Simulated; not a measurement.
# O6F2K6C2, PBE: a self-consistent calculation at fixed positions

Program: an electronic-structure code (development build), plane waves with its own PAW datasets. The cell is a slab in vacuum. It was generated, and needn't be a real material.

## Input

Lengths are in Å, energies in eV and positions fractional. Keys for the starting density, mixing and convergence are left out.

```yaml
crystal:
  lattice:
    - [6.967723, 0.0, 0.0]
    - [2.888564, 6.626042, 0.0]
    - [0.0, 0.0, 22.90302894]
  atoms:
    - { symbol: O, position: [0.937221, 0.81338, 0.55577688] }
    - { symbol: O, position: [0.022134, 0.873699, 0.46424769] }
    - { symbol: O, position: [0.717505, 0.104286, 0.51012757] }
    - { symbol: O, position: [0.481806, 0.713379, 0.59477006] }
    - { symbol: O, position: [0.130357, 0.320575, 0.4243458] }
    - { symbol: O, position: [0.428741, 0.091664, 0.3791234] }
    - { symbol: F, position: [0.211041, 0.266947, 0.57431664] }
    - { symbol: F, position: [0.574606, 0.596796, 0.44426187] }
    - { symbol: K, position: [0.784117, 0.21543, 0.3953943] }
    - { symbol: K, position: [0.578871, 0.073267, 0.62274375] }
    - { symbol: K, position: [0.32851, 0.492764, 0.50839411] }
    - { symbol: K, position: [0.375492, 0.971521, 0.49273548] }
    - { symbol: K, position: [0.842253, 0.450513, 0.52616725] }
    - { symbol: K, position: [0.826732, 0.689878, 0.37725625] }
    - { symbol: C, position: [0.893132, 0.933437, 0.50956697] }
    - { symbol: C, position: [0.2593, 0.259451, 0.38083813] }
kpoints:
  mp_grid: { grid: [3, 3, 1], shift: [0.5, 0.0, 0.0] }
magnetization:
  spin_polarized: false
scf:
  occupations: { method: fermi_dirac }
hamiltonian:
  pseudopotentials: { kind: paw }
  xc: pbe
basis:
  ecutwfc: 420
efield:
  axis: 3
  dipole_correction: true
```

## Result

- Free energy: -14753.4893 eV per cell, -922.0931 eV per atom (its zero depends on the PAW datasets)
- Energy extrapolated to zero smearing: -14753.2711 eV per cell
- Valence electrons: 112
- k-points at the start of the run: 5
- Spin: not polarised

Electrons near each atom are the smooth valence density's integral over a sphere (radii in Å: O 0.95, F 0.96, K 1.40, C 1.06). The spheres may overlap, only waves up to 11 Å⁻¹ are summed, and the values aren't ionic charges.

| Atom | Electrons |
|---|---|
| O 1 | 5.82 |
| O 2 | 5.85 |
| O 3 | 5.84 |
| O 4 | 5.28 |
| O 5 | 5.85 |
| O 6 | 5.81 |
| F 7 | 6.67 |
| F 8 | 6.68 |
| K 9 | 7.82 |
| K 10 | 7.81 |
| K 11 | 7.85 |
| K 12 | 7.84 |
| K 13 | 7.84 |
| K 14 | 7.81 |
| C 15 | 5.47 |
| C 16 | 4.89 |

Long-wave Fourier components of the smooth valence density, as the integral over the cell of the density times exp(-iG·r), in electrons:

| h k l | d, Å | Re | Im |
|---|---|---|---|
| 0 0 1 | 22.903 | -98.1 | -7.86 |
| 0 0 2 | 11.451 | 63.1 | 10.6 |
| 0 0 3 | 7.634 | -23.8 | -6.48 |
| 0 1 0 | 6.626 | 6.60 | -6.73 |
| 1 0 0 | 6.387 | -5.61 | 6.35 |
| 0 1 1 | 6.365 | -8.02 | 7.49 |
| 0 1 -1 | 6.365 | -1.27 | 1.85 |
| 1 0 1 | 6.152 | 5.96 | -9.50 |
| 1 0 -1 | 6.152 | 0.64 | 0.37 |
| 1 1 0 | 5.934 | -14.7 | 4.49 |
| 1 1 1 | 5.744 | 6.38 | -0.97 |
| 1 1 -1 | 5.744 | 12.9 | -6.03 |
| 0 1 2 | 5.735 | 5.39 | -3.49 |
| 0 1 -2 | 5.735 | -5.02 | 4.20 |

This state isn't known to be the ground state.
